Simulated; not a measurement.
# Dy2Ru2As2O2, PBE: a self-consistent calculation at fixed positions

Program: an electronic-structure code (development build), plane waves with its own PAW datasets. The cell is strained, with displaced atoms. It was generated, and needn't be a real material.

## Input

Lengths are in Å, energies in eV and positions fractional. Keys for the starting density, mixing and convergence are left out.

```yaml
crystal:
  lattice:
    - [4.040185, -0.001894, 0.042015]
    - [-0.001894, 4.021899, -0.028695]
    - [0.084011, -0.057376, 8.085763]
  atoms:
    - { symbol: Dy, position: [0.245322, 0.262349, 0.135696] }
    - { symbol: Dy, position: [0.754982, 0.755195, 0.864356] }
    - { symbol: Ru, position: [0.755334, 0.239097, 0.493277] }
    - { symbol: Ru, position: [0.245771, 0.746138, 0.504396] }
    - { symbol: As, position: [0.252473, 0.263217, 0.671018] }
    - { symbol: As, position: [0.768003, 0.767467, 0.335156] }
    - { symbol: O, position: [0.760461, 0.257893, 0.003846] }
    - { symbol: O, position: [0.258705, 0.758506, 0.998466] }
kpoints:
  mp_grid: { grid: [5, 5, 3], shift: [0.5, 0.0, 0.0] }
magnetization:
  spin_polarized: false
scf:
  occupations: { method: fermi_dirac }
  lower_state_search: "off"
hamiltonian:
  pseudopotentials: { kind: paw }
  xc: pbe
basis:
  ecutwfc: 420
```

## Result

- Free energy: -43816.5933 eV per cell, -5477.0742 eV per atom (its zero depends on the PAW datasets)
- Energy extrapolated to zero smearing: -43815.8294 eV per cell
- Valence electrons: 114
- k-points at the start of the run: 38
- Spin: not polarised

Electrons near each atom are the smooth valence density's integral over a sphere (radii in Å: Dy 1.40, Ru 1.40, As 1.40, O 0.95). The spheres may overlap, only waves up to 11 Å⁻¹ are summed, and the values aren't ionic charges.

| Atom | Electrons |
|---|---|
| Dy 1 | 17.95 |
| Dy 2 | 17.94 |
| Ru 3 | 15.42 |
| Ru 4 | 15.40 |
| As 5 | 14.45 |
| As 6 | 14.58 |
| O 7 | 5.68 |
| O 8 | 5.68 |

Long-wave Fourier components of the smooth valence density, as its integral over the cell times exp(-iG·r), in electrons:

| h k l | d, Å | Re | Im |
|---|---|---|---|
| 0 0 1 | 8.084 | -7.60 | -0.04 |
| 0 0 2 | 4.042 | 18.2 | 0.67 |
| 1 0 0 | 4.040 | 2.86 | -0.08 |
| 0 1 0 | 4.022 | 0.19 | 0.03 |
| 1 0 1 | 3.644 | -1.65 | -1.58 |
| 0 1 -1 | 3.621 | 1.87 | 0.35 |
| 1 0 -1 | 3.584 | 0.40 | 0.90 |
| 0 1 1 | 3.580 | -4.01 | -1.07 |
| 1 0 2 | 2.887 | -42.1 | 1.78 |
| 0 1 -2 | 2.871 | 40.3 | -2.33 |
| 1 -1 0 | 2.851 | 16.5 | 2.95 |
| 1 1 0 | 2.849 | -16.3 | 4.32 |
| 0 1 2 | 2.831 | -39.0 | 3.69 |
| 1 0 -2 | 2.828 | 41.5 | -0.44 |

This state isn't known to be the ground state.
